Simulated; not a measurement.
# K2Si4, PBE: a self-consistent calculation at fixed positions

Program: an electronic-structure code (development build), plane waves with its own PAW datasets. The cell is a known structure type with other elements put in, then strained and with its atoms displaced. It was generated, and needn't be a real material.

## Input

Lengths are in Å, energies in eV and positions fractional. Keys for the starting density, mixing and convergence are left out.

```yaml
crystal:
  lattice:
    - [0.050934, 4.296153, 4.334093]
    - [4.208449, 0.15145, 4.233577]
    - [4.354485, 4.341674, 0.005414]
  atoms:
    - { symbol: K, position: [0.967754, 0.069841, 0.999323] }
    - { symbol: K, position: [0.251114, 0.286571, 0.237601] }
    - { symbol: Si, position: [0.624415, 0.578837, 0.663137] }
    - { symbol: Si, position: [0.151118, 0.549244, 0.678382] }
    - { symbol: Si, position: [0.561148, 0.682268, 0.149744] }
    - { symbol: Si, position: [0.592384, 0.135026, 0.6458] }
kpoints:
  mp_grid: { grid: [4, 4, 4], shift: [0.0, 0.0, 0.0] }
magnetization:
  spin_polarized: false
scf:
  occupations: { method: fermi_dirac }
  lower_state_search: "off"
hamiltonian:
  pseudopotentials: { kind: paw }
  xc: pbe
basis:
  ecutwfc: 420
```

## Result

- Free energy: -5615.7901 eV per cell, -935.9650 eV per atom (its zero depends on the PAW datasets)
- Energy extrapolated to zero smearing: -5615.7254 eV per cell
- Valence electrons: 34
- k-points at the start of the run: 36
- Spin: not polarised

Electrons near each atom are the smooth valence density's integral over a sphere (radii in Å: K 1.40, Si 1.40). The spheres may overlap, only waves up to 11 Å⁻¹ are summed, and the values aren't ionic charges.

| Atom | Electrons |
|---|---|
| K 1 | 7.91 |
| K 2 | 7.89 |
| Si 3 | 2.86 |
| Si 4 | 2.96 |
| Si 5 | 2.83 |
| Si 6 | 2.94 |

Long-wave Fourier components of the smooth valence density, as its integral over the cell times exp(-iG·r), in electrons:

| h k l | d, Å | Re | Im |
|---|---|---|---|
| 1 1 1 | 4.998 | 4.00 | 2.03 |
| 0 0 1 | 4.989 | 5.05 | -2.50 |
| 1 0 0 | 4.918 | 2.07 | -3.52 |
| 0 1 0 | 4.765 | 0.78 | -7.29 |
| 1 1 0 | 4.279 | -0.28 | -0.01 |
| 0 1 1 | 4.252 | 1.35 | -2.06 |
| 1 0 1 | 4.239 | 0.03 | 0.63 |
| 1 1 2 | 3.075 | 10.1 | -1.62 |
| 1 0 -1 | 3.052 | 10.1 | 0.45 |
| 2 1 1 | 3.051 | 9.96 | -0.31 |
| 1 2 1 | 2.982 | 8.32 | -5.28 |
| 0 1 -1 | 2.974 | 8.70 | -2.29 |
| 1 -1 0 | 2.934 | 8.65 | 4.70 |
| 0 1 2 | 2.609 | 5.34 | 3.04 |

This state isn't known to be the ground state.
